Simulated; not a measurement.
# Ti4C2S2, r2SCAN with spin-orbit coupling: a self-consistent calculation at fixed positions

Program: an electronic-structure code (development build), plane waves with its own PAW datasets. The cell matches entry 9008971 of the Crystallography Open Database, at 1.013 times its volume per atom.

## Input

Lengths are in Å, energies in eV and positions fractional. Keys for the starting density, mixing and convergence are left out.

```yaml
crystal:
  lattice:
    - [1.611799, 2.791715, 0.0]
    - [-1.611799, 2.791715, 0.0]
    - [0.0, 0.0, 11.247442]
  atoms:
    - { symbol: Ti, position: [0.33333, 0.33334, 0.099], spin: 1, spin_axis: [0.0, 0.0, 1.0] }
    - { symbol: Ti, position: [0.66666, 0.66667, 0.599], spin: 1, spin_axis: [0.0, 0.0, 1.0] }
    - { symbol: Ti, position: [0.33333, 0.33334, 0.401], spin: 1, spin_axis: [0.0, 0.0, 1.0] }
    - { symbol: Ti, position: [0.66667, 0.66667, 0.901], spin: 1, spin_axis: [0.0, 0.0, 1.0] }
    - { symbol: C, position: [0.0, 0.0, 0.0] }
    - { symbol: C, position: [0.0, 0.0, 0.5] }
    - { symbol: S, position: [0.66667, 0.66666, 0.25] }
    - { symbol: S, position: [0.33334, 0.33333, 0.75] }
kpoints:
  mp_grid: { grid: [6, 6, 2], shift: [0.0, 0.0, 0.5] }
magnetization:
  noncollinear: true
  spin_orbit: true
scf:
  occupations: { method: gaussian, width: 0.1356 }
hamiltonian:
  pseudopotentials: { kind: paw_fr }
  xc: r2scan
basis:
  ecutwfc: 500
```

## Result

- Free energy: -12340.2574 eV per cell, -1542.5322 eV per atom (its zero depends on the PAW datasets)
- Energy extrapolated to zero smearing: -12340.2500 eV per cell
- Valence electrons: 68
- k-points at the start of the run: 7
- Spin: spinor wavefunctions, with every site's spin moment under 0.01 μB

Electrons near each atom are the smooth valence density's integral over a sphere (radii in Å: Ti 1.40, C 1.06, S 1.32). The spheres may overlap, only waves up to 11 Å⁻¹ are summed, and the values aren't ionic charges.

| Atom | Electrons |
|---|---|
| Ti 1 | 11.25 |
| Ti 2 | 11.25 |
| Ti 3 | 11.25 |
| Ti 4 | 11.25 |
| C 5 | 3.94 |
| C 6 | 3.94 |
| S 7 | 5.64 |
| S 8 | 5.64 |

Long-wave Fourier components of the smooth valence density, as its integral over the cell times exp(-iG·r), in electrons:

| h k l | d, Å | Re | Im |
|---|---|---|---|
| 0 0 2 | 5.624 | 10.6 | 0.00 |
| 0 0 4 | 2.812 | -12.5 | 0.00 |
| 0 1 0 | 2.792 | -11.5 | 0.00 |
| 1 0 0 | 2.792 | -11.5 | 0.00 |
| 1 1 0 | 2.792 | -11.5 | 0.00 |
| 0 1 1 | 2.709 | -9.66 | 0.00 |
| 0 1 -1 | 2.709 | 9.66 | 0.00 |
| 1 0 1 | 2.709 | -9.66 | 0.00 |
| 1 0 -1 | 2.709 | 9.66 | 0.00 |
| 1 1 1 | 2.709 | 9.66 | 0.00 |
| 1 1 -1 | 2.709 | -9.66 | 0.00 |
| 0 1 2 | 2.501 | 1.65 | 0.00 |
| 0 1 -2 | 2.501 | 1.65 | 0.00 |
| 1 0 2 | 2.501 | 1.65 | 0.00 |

This state isn't known to be the ground state.
